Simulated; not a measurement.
# Sn8Ir8, r2SCAN: a self-consistent calculation at fixed positions

Program: an electronic-structure code (development build), plane waves with its own PAW datasets. The cell is a slab in vacuum. It was generated, and needn't be a real material.

## Input

Lengths are in Å, energies in eV and positions fractional. Keys for the starting density, mixing and convergence are left out.

```yaml
crystal:
  lattice:
    - [4.014344, 0.0, 0.0]
    - [1.919414, -3.454703, 0.0]
    - [0.0, 0.0, 38.56898349]
  atoms:
    - { symbol: Sn, position: [0.319199, 0.32433, 0.25726418] }
    - { symbol: Sn, position: [0.18637, 0.47884, 0.41079583] }
    - { symbol: Sn, position: [0.302757, 0.385613, 0.55480066] }
    - { symbol: Sn, position: [0.208454, 0.586203, 0.70086761] }
    - { symbol: Sn, position: [0.682956, 0.672453, 0.33288424] }
    - { symbol: Sn, position: [0.613968, 0.737309, 0.48447428] }
    - { symbol: Sn, position: [0.563631, 0.83163, 0.62417811] }
    - { symbol: Sn, position: [0.524872, 0.889791, 0.77961566] }
    - { symbol: Ir, position: [0.978694, 0.99259, 0.22038434] }
    - { symbol: Ir, position: [0.921347, 0.107403, 0.36707975] }
    - { symbol: Ir, position: [0.889404, 0.190924, 0.52048464] }
    - { symbol: Ir, position: [0.900186, 0.161039, 0.66873958] }
    - { symbol: Ir, position: [0.952709, 0.007144, 0.2913249] }
    - { symbol: Ir, position: [0.056585, 0.073492, 0.44653303] }
    - { symbol: Ir, position: [0.902362, 0.102111, 0.59418093] }
    - { symbol: Ir, position: [0.846842, 0.329476, 0.73909988] }
kpoints:
  mp_grid: { grid: [5, 5, 1], shift: [0.5, 0.5, 0.0] }
magnetization:
  spin_polarized: false
scf:
  occupations: { method: fermi_dirac }
  lower_state_search: "off"
hamiltonian:
  pseudopotentials: { kind: paw }
  xc: r2scan
efield:
  axis: 3
  dipole_correction: true
basis:
  ecutwfc: 500
```

## Result

- Free energy: -143894.0585 eV per cell, -8993.3787 eV per atom (its zero depends on the PAW datasets)
- Energy extrapolated to zero smearing: -143893.9246 eV per cell
- Valence electrons: 248
- k-points at the start of the run: 13
- Spin: not polarised

Electrons near each atom are the smooth valence density's integral over a sphere (radii in Å: Sn 1.40, Ir 1.40). The spheres may overlap, only waves up to 11 Å⁻¹ are summed, and the values aren't ionic charges.

| Atom | Electrons |
|---|---|
| Sn 1 | 12.42 |
| Sn 2 | 12.52 |
| Sn 3 | 12.54 |
| Sn 4 | 12.58 |
| Sn 5 | 12.50 |
| Sn 6 | 12.62 |
| Sn 7 | 12.50 |
| Sn 8 | 12.19 |
| Ir 9 | 15.81 |
| Ir 10 | 16.11 |
| Ir 11 | 16.34 |
| Ir 12 | 16.17 |
| Ir 13 | 16.11 |
| Ir 14 | 16.28 |
| Ir 15 | 16.27 |
| Ir 16 | 16.07 |

Long-wave Fourier components of the smooth valence density, as its integral over the cell times exp(-iG·r), in electrons:

| h k l | d, Å | Re | Im |
|---|---|---|---|
| 0 0 1 | 38.569 | -127 | -1.16 |
| 0 0 2 | 19.285 | -36.0 | -4.31 |
| 0 0 3 | 12.856 | 25.3 | 5.46 |
| 0 0 4 | 9.642 | 32.4 | 0.85 |
| 0 0 5 | 7.714 | -3.91 | -1.64 |
| 0 0 6 | 6.428 | -20.2 | -2.78 |
| 0 0 7 | 5.510 | -7.02 | 0.04 |
| 0 0 8 | 4.821 | 8.96 | 5.82 |
| 0 0 9 | 4.285 | 10.6 | -4.02 |
| 0 0 10 | 3.857 | 0.14 | -1.59 |
| 1 0 0 | 3.509 | 47.8 | 21.4 |
| 0 0 11 | 3.506 | -9.47 | 7.08 |
| 1 0 1 | 3.495 | -36.6 | -30.4 |
| 1 0 -1 | 3.495 | -16.7 | 8.12 |

This state isn't known to be the ground state.
